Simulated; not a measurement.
# VAl7N8, PBEsol +U: a self-consistent calculation at fixed positions

Program: an electronic-structure code (development build), plane waves with its own PAW datasets. The cell is a crystal's, with a point defect. It was generated, and needn't be a real material.

## Input

Lengths are in Å, energies in eV and positions fractional. Keys for the starting density, mixing and convergence are left out.

```yaml
crystal:
  lattice:
    - [0.0, 4.37216003, 4.37216003]
    - [4.37216003, 0.0, 4.37216003]
    - [4.37216003, 4.37216003, 0.0]
  atoms:
    - { symbol: V, position: [0.0, 0.0, 0.0], spin: 3.0 }
    - { symbol: Al, position: [0.0, 0.0, 0.5] }
    - { symbol: Al, position: [0.0, 0.5, 0.0] }
    - { symbol: Al, position: [0.0, 0.5, 0.5] }
    - { symbol: Al, position: [0.5, 0.0, 0.0] }
    - { symbol: Al, position: [0.5, 0.0, 0.5] }
    - { symbol: Al, position: [0.5, 0.5, 0.0] }
    - { symbol: Al, position: [0.5, 0.5, 0.5] }
    - { symbol: "N", position: [0.125, 0.125, 0.125] }
    - { symbol: "N", position: [0.125, 0.125, 0.625] }
    - { symbol: "N", position: [0.125, 0.625, 0.125] }
    - { symbol: "N", position: [0.125, 0.625, 0.625] }
    - { symbol: "N", position: [0.625, 0.125, 0.125] }
    - { symbol: "N", position: [0.625, 0.125, 0.625] }
    - { symbol: "N", position: [0.625, 0.625, 0.125] }
    - { symbol: "N", position: [0.625, 0.625, 0.625] }
kpoints:
  mp_grid: { grid: [4, 4, 4], shift: [0.0, 0.0, 0.0] }
magnetization:
  spin_polarized: true
scf:
  occupations: { method: fermi_dirac }
hamiltonian:
  pseudopotentials: { kind: paw }
  xc: pbesol
  hubbard:
    projectors: all-electron-ortho-atomic
    sites: [{ species: V, l: d, u_eff: 6.91 }]
basis:
  ecutwfc: 420
total_charge: -1
```

## Result

- Free energy: -9589.6168 eV per cell, -599.3510 eV per atom (its zero depends on the PAW datasets)
- Energy extrapolated to zero smearing: -9589.5863 eV per cell
- Valence electrons: 75
- k-points at the start of the run: 36 (the crystal's symmetry wasn't imposed)
- Spin: collinear
- Total spin moment of the cell: about 2.9 μB

Electrons near each atom are the smooth valence density's integral over a sphere (radii in Å: V 1.40, Al 1.40, N 1.02). The spheres may overlap, only waves up to 11 Å⁻¹ are summed, and the values aren't ionic charges. The spin moments are the program's own, from other spheres that don't overlap.

| Atom | Electrons | Spin moment, μB |
|---|---|---|
| V 1 | 13.47 | 1.75 |
| Al 2 | 3.52 | 0.01 |
| Al 3 | 3.52 | 0.01 |
| Al 4 | 3.52 | 0.01 |
| Al 5 | 3.52 | 0.01 |
| Al 6 | 3.53 | 0.01 |
| Al 7 | 3.52 | 0.01 |
| Al 8 | 3.50 | 0.00 |
| N 9 | 5.20 | -0.03 |
| N 10 | 5.20 | -0.01 |
| N 11 | 5.20 | -0.03 |
| N 12 | 5.17 | 0.00 |
| N 13 | 5.20 | -0.01 |
| N 14 | 5.17 | 0.01 |
| N 15 | 5.17 | 0.00 |
| N 16 | 5.17 | 0.01 |

Eigenvalues of the Hubbard occupation matrices (spin up; spin down):

- V 1 3d: 0.20 0.21 0.67 0.98 0.98; 0.05 0.05 0.14 0.15 0.15

Long-wave Fourier components of the smooth valence density, as its integral over the cell times exp(-iG·r), in electrons:

| h k l | d, Å | Re | Im |
|---|---|---|---|
| 0 0 1 | 5.048 | 9.26 | -0.06 |
| 0 1 0 | 5.048 | 9.24 | -0.11 |
| 1 0 0 | 5.048 | 9.26 | -0.06 |
| 1 1 1 | 5.048 | 9.24 | 0.11 |
| 0 1 1 | 4.372 | 8.90 | 0.00 |
| 1 0 1 | 4.372 | 8.91 | 0.10 |
| 1 1 0 | 4.372 | 8.90 | 0.00 |
| 0 1 -1 | 3.092 | 8.01 | -0.03 |
| 1 0 -1 | 3.092 | 8.09 | 0.00 |
| 1 1 2 | 3.092 | 8.01 | 0.03 |
| 1 2 1 | 3.092 | 7.95 | 0.00 |
| 1 -1 0 | 3.092 | 8.01 | 0.03 |
| 2 1 1 | 3.092 | 8.01 | 0.03 |
| 0 1 2 | 2.636 | 7.38 | 0.00 |

This state isn't known to be the ground state.
